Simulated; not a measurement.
# SPbCa3, a composed functional: a self-consistent calculation at fixed positions

Program: an electronic-structure code (development build), plane waves with its own PAW datasets. The cell is a crystal's, with a point defect. It was generated, and needn't be a real material.

## Input

Lengths are in Å, energies in eV and positions fractional. Keys for the starting density, mixing and convergence are left out.

```yaml
crystal:
  lattice:
    - [5.23896, -0.064395, 0.111144]
    - [-0.064395, 5.14305, -0.00803]
    - [0.111144, -0.00803, 5.193348]
  atoms:
    - { symbol: S, position: [0.471898, 0.422344, 0.491466] }
    - { symbol: Pb, position: [0.012259, 0.020188, 0.951367] }
    - { symbol: Ca, position: [0.953392, 0.437019, 0.516962] }
    - { symbol: Ca, position: [0.495502, 0.004947, 0.483915] }
    - { symbol: Ca, position: [0.475688, 0.528281, 0.981303] }
kpoints:
  mp_grid: { grid: [4, 4, 4], shift: [0.0, 0.0, 0.0] }
magnetization:
  spin_polarized: false
scf:
  occupations: { method: fermi_dirac, width: 0.0593 }
  lower_state_search: "off"
hamiltonian:
  pseudopotentials: { kind: paw }
  xc: { exchange: { b88: 0.41, rpbe: 0.59 }, correlation: vwn5 }
basis:
  ecutwfc: 420
```

## Result

- Free energy: -18485.7683 eV per cell, -3697.1537 eV per atom (its zero depends on the PAW datasets)
- Energy extrapolated to zero smearing: -18485.7678 eV per cell
- Valence electrons: 50
- k-points at the start of the run: 36
- Spin: not polarised

Electrons near each atom are the smooth valence density's integral over a sphere (radii in Å: S 1.32, Pb 1.40, Ca 1.40). The spheres may overlap, only waves up to 11 Å⁻¹ are summed, and the values aren't ionic charges.

| Atom | Electrons |
|---|---|
| S 1 | 5.79 |
| Pb 2 | 12.14 |
| Ca 3 | 8.56 |
| Ca 4 | 8.81 |
| Ca 5 | 8.50 |

Long-wave Fourier components of the smooth valence density, as its integral over the cell times exp(-iG·r), in electrons:

| h k l | d, Å | Re | Im |
|---|---|---|---|
| 1 0 0 | 5.234 | -1.40 | -0.82 |
| 0 0 1 | 5.190 | -1.72 | 4.13 |
| 0 1 0 | 5.142 | 0.03 | -5.52 |
| 1 0 1 | 3.766 | 6.45 | 0.81 |
| 1 -1 0 | 3.714 | 5.79 | 1.67 |
| 0 1 -1 | 3.657 | 4.53 | 3.65 |
| 0 1 1 | 3.648 | 5.27 | 5.30 |
| 1 1 0 | 3.623 | 6.63 | -3.82 |
| 1 0 -1 | 3.609 | 5.98 | -6.12 |
| 1 -1 1 | 3.067 | 20.8 | 5.64 |
| 1 1 1 | 3.011 | 21.3 | 3.09 |
| 1 -1 -1 | 2.976 | 21.2 | 0.13 |
| 1 1 -1 | 2.933 | 19.0 | -2.52 |
| 2 0 0 | 2.617 | 22.2 | 4.29 |

This state isn't known to be the ground state.
